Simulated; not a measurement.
# GdTl, PBE +U: a self-consistent calculation at fixed positions

Program: an electronic-structure code (development build), plane waves with its own PAW datasets. The cell is a known structure type with other elements put in, then strained and with its atoms displaced. It was generated, and needn't be a real material.

## Input

Lengths are in Å, energies in eV and positions fractional. Keys for the starting density, mixing and convergence are left out.

```yaml
crystal:
  lattice:
    - [0.000681, 3.14346, 3.140297]
    - [3.131369, 0.008324, 3.132655]
    - [3.137636, 3.142084, 0.002057]
  atoms:
    - { symbol: Gd, position: [0.969186, 0.002007, 0.017601] }
    - { symbol: Tl, position: [0.525899, 0.510606, 0.485] }
kpoints:
  mp_grid: { grid: [5, 5, 5], shift: [0.5, 0.5, 0.5] }
magnetization:
  spin_polarized: true
scf:
  occupations: { method: fermi_dirac, width: 0.043 }
hamiltonian:
  pseudopotentials: { kind: paw }
  xc: pbe
  hubbard:
    projectors: all-electron-ortho-atomic
    sites: [{ species: Gd, l: f, u_eff: 6.18 }]
basis:
  ecutwfc: 420
```

## Result

- Free energy: -20776.3145 eV per cell, -10388.1572 eV per atom (its zero depends on the PAW datasets)
- Energy extrapolated to zero smearing: -20776.3078 eV per cell
- Valence electrons: 31
- k-points at the start of the run: 63
- Spin: collinear
- Total spin moment of the cell: about 8.1 μB

Electrons near each atom are the smooth valence density's integral over a sphere (radii in Å: Gd 1.40, Tl 1.40). The spheres may overlap, only waves up to 11 Å⁻¹ are summed, and the values aren't ionic charges. The spin moments are the program's own, from other spheres that don't overlap.

| Atom | Electrons | Spin moment, μB |
|---|---|---|
| Gd 1 | 15.66 | 7.31 |
| Tl 2 | 11.46 | 0.14 |

Eigenvalues of the Hubbard occupation matrices (spin up; spin down):

- Gd 1 4f: 1.00 1.00 1.00 1.00 1.00 1.00 1.00; 0.00 0.00 0.00 0.00 0.00 0.00 0.00

Long-wave Fourier components of the smooth valence density, as its integral over the cell times exp(-iG·r), in electrons:

| h k l | d, Å | Re | Im |
|---|---|---|---|
| 1 1 1 | 3.626 | 3.71 | 1.96 |
| 1 0 0 | 3.624 | 3.55 | 3.65 |
| 0 0 1 | 3.622 | 3.63 | -2.10 |
| 0 1 0 | 3.613 | 3.68 | 0.40 |
| 1 0 1 | 3.139 | 17.8 | 0.39 |
| 1 1 0 | 3.135 | 17.5 | 0.26 |
| 0 1 1 | 3.134 | 17.8 | -1.11 |
| 2 1 1 | 2.222 | 11.7 | 0.64 |
| 1 1 2 | 2.220 | 12.1 | -0.49 |
| 1 0 -1 | 2.219 | 11.6 | 1.11 |
| 1 -1 0 | 2.215 | 11.9 | 1.11 |
| 0 1 -1 | 2.215 | 12.0 | 0.01 |
| 1 2 1 | 2.215 | 12.0 | -0.47 |
| 2 1 2 | 1.895 | 2.62 | 1.60 |

This state isn't known to be the ground state.
